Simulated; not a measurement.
# CsAlF3, PBE: a self-consistent calculation at fixed positions

Program: an electronic-structure code (development build), plane waves with its own PAW datasets. The cell is a known structure type with other elements put in, then strained and with its atoms displaced. It was generated, and needn't be a real material.

## Input

Lengths are in Å, energies in eV and positions fractional. Keys for the starting density, mixing and convergence are left out.

```yaml
crystal:
  lattice:
    - [4.390114, 0.039412, 0.020516]
    - [0.039412, 4.39772, 0.044]
    - [0.020516, 0.044, 4.436303]
  atoms:
    - { symbol: Cs, position: [0.009105, 0.995462, 0.999193] }
    - { symbol: Al, position: [0.4989, 0.504012, 0.499171] }
    - { symbol: F, position: [0.970449, 0.488011, 0.499309] }
    - { symbol: F, position: [0.4935, 0.014619, 0.493828] }
    - { symbol: F, position: [0.517308, 0.504233, 0.019815] }
kpoints:
  mp_grid: { grid: [4, 4, 4], shift: [0.0, 0.5, 0.5] }
magnetization:
  spin_polarized: false
scf:
  occupations: { method: fermi_dirac }
  lower_state_search: "off"
hamiltonian:
  pseudopotentials: { kind: paw }
  xc: pbe
basis:
  ecutwfc: 420
```

## Result

- Free energy: -8637.4839 eV per cell, -1727.4968 eV per atom (its zero depends on the PAW datasets)
- Energy extrapolated to zero smearing: -8637.4614 eV per cell
- Valence electrons: 33
- k-points at the start of the run: 32
- Spin: not polarised

Electrons near each atom are the smooth valence density's integral over a sphere (radii in Å: Cs 1.40, Al 1.40, F 0.96). The spheres may overlap, only waves up to 11 Å⁻¹ are summed, and the values aren't ionic charges.

| Atom | Electrons |
|---|---|
| Cs 1 | 6.72 |
| Al 2 | 1.88 |
| F 3 | 6.68 |
| F 4 | 6.67 |
| F 5 | 6.67 |

Long-wave Fourier components of the smooth valence density, as its integral over the cell times exp(-iG·r), in electrons:

| h k l | d, Å | Re | Im |
|---|---|---|---|
| 0 0 1 | 4.436 | -2.32 | -1.03 |
| 0 1 0 | 4.396 | -2.31 | -0.70 |
| 1 0 0 | 4.389 | -2.37 | 1.27 |
| 0 1 1 | 3.154 | -1.80 | 1.68 |
| 1 1 0 | 3.134 | -1.72 | -2.02 |
| 1 0 1 | 3.134 | -1.64 | 0.53 |
| 1 0 -1 | 3.106 | -1.85 | -1.26 |
| 0 1 -1 | 3.092 | -1.88 | 0.64 |
| 1 -1 0 | 3.079 | -1.92 | -2.05 |
| 1 1 1 | 2.585 | 16.6 | -0.08 |
| 1 -1 -1 | 2.538 | 16.6 | 1.00 |
| 1 1 -1 | 2.535 | 16.4 | 0.69 |
| 1 -1 1 | 2.521 | 16.3 | 0.23 |
| 0 0 2 | 2.218 | 14.3 | -0.73 |

This state isn't known to be the ground state.
